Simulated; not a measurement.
# BiAu4, r2SCANh: a self-consistent calculation at fixed positions

Program: an electronic-structure code (development build), plane waves with its own PAW datasets. The cell is a crystal's, with a point defect. It was generated, and needn't be a real material.

## Input

Lengths are in Å, energies in eV and positions fractional. Keys for the starting density, mixing and convergence are left out.

```yaml
crystal:
  lattice:
    - [-0.018787, 3.89196, 3.931703]
    - [3.865983, 0.045753, 3.867163]
    - [3.886352, 3.847788, 0.025384]
  atoms:
    - { symbol: Bi, position: [0.268801, 0.225317, 0.31492] }
    - { symbol: Au, position: [0.658991, 0.59141, 0.614765] }
    - { symbol: Au, position: [0.100902, 0.661876, 0.625862] }
    - { symbol: Au, position: [0.588945, 0.622876, 0.131086] }
    - { symbol: Au, position: [0.618109, 0.086004, 0.639889] }
kpoints:
  mp_grid: { grid: [2, 2, 2], shift: [0, 0, 0] }
magnetization:
  spin_polarized: false
scf:
  occupations: { method: fermi_dirac }
hamiltonian:
  pseudopotentials: { kind: paw }
  xc: r2scanh
basis:
  ecutwfc: 500
```

## Result

The hybrid ran on the mesh above. Its free energy and density were then corrected to a 4×4×4 mesh, by adding the change that an r2SCAN run showed between the two meshes.

- Free energy: -65057.9848 eV per cell, -13011.5970 eV per atom (its zero depends on the PAW datasets)
- Valence electrons: 91
- k-points at the start of the run: 8
- Spin: not polarised

Electrons near each atom are the smooth valence density's integral over a sphere (radii in Å: Bi 1.40, Au 1.40). The spheres may overlap, only waves up to 11 Å⁻¹ are summed, and the values aren't ionic charges.

| Atom | Electrons |
|---|---|
| Bi 1 | 12.71 |
| Au 2 | 17.95 |
| Au 3 | 17.98 |
| Au 4 | 17.98 |
| Au 5 | 18.06 |

Long-wave Fourier components of the smooth valence density, as its integral over the cell times exp(-iG·r), in electrons:

| h k l | d, Å | Re | Im |
|---|---|---|---|
| 1 0 0 | 4.521 | -21.3 | 11.3 |
| 1 1 1 | 4.492 | -14.3 | -13.5 |
| 0 0 1 | 4.452 | -25.6 | 11.3 |
| 0 1 0 | 4.422 | -16.7 | 13.1 |
| 1 1 0 | 3.886 | -9.38 | -0.61 |
| 0 1 1 | 3.885 | -10.8 | 3.24 |
| 1 0 1 | 3.846 | -15.9 | 4.71 |
| 2 1 1 | 2.766 | 5.14 | 4.68 |
| 1 0 -1 | 2.761 | 6.80 | -4.02 |
| 1 1 2 | 2.734 | 5.18 | -7.93 |
| 1 2 1 | 2.734 | 7.53 | -10.1 |
| 1 -1 0 | 2.733 | 6.58 | -5.91 |
| 0 1 -1 | 2.702 | 6.11 | -1.24 |
| 2 1 0 | 2.363 | 13.0 | 18.0 |

This state isn't known to be the ground state.
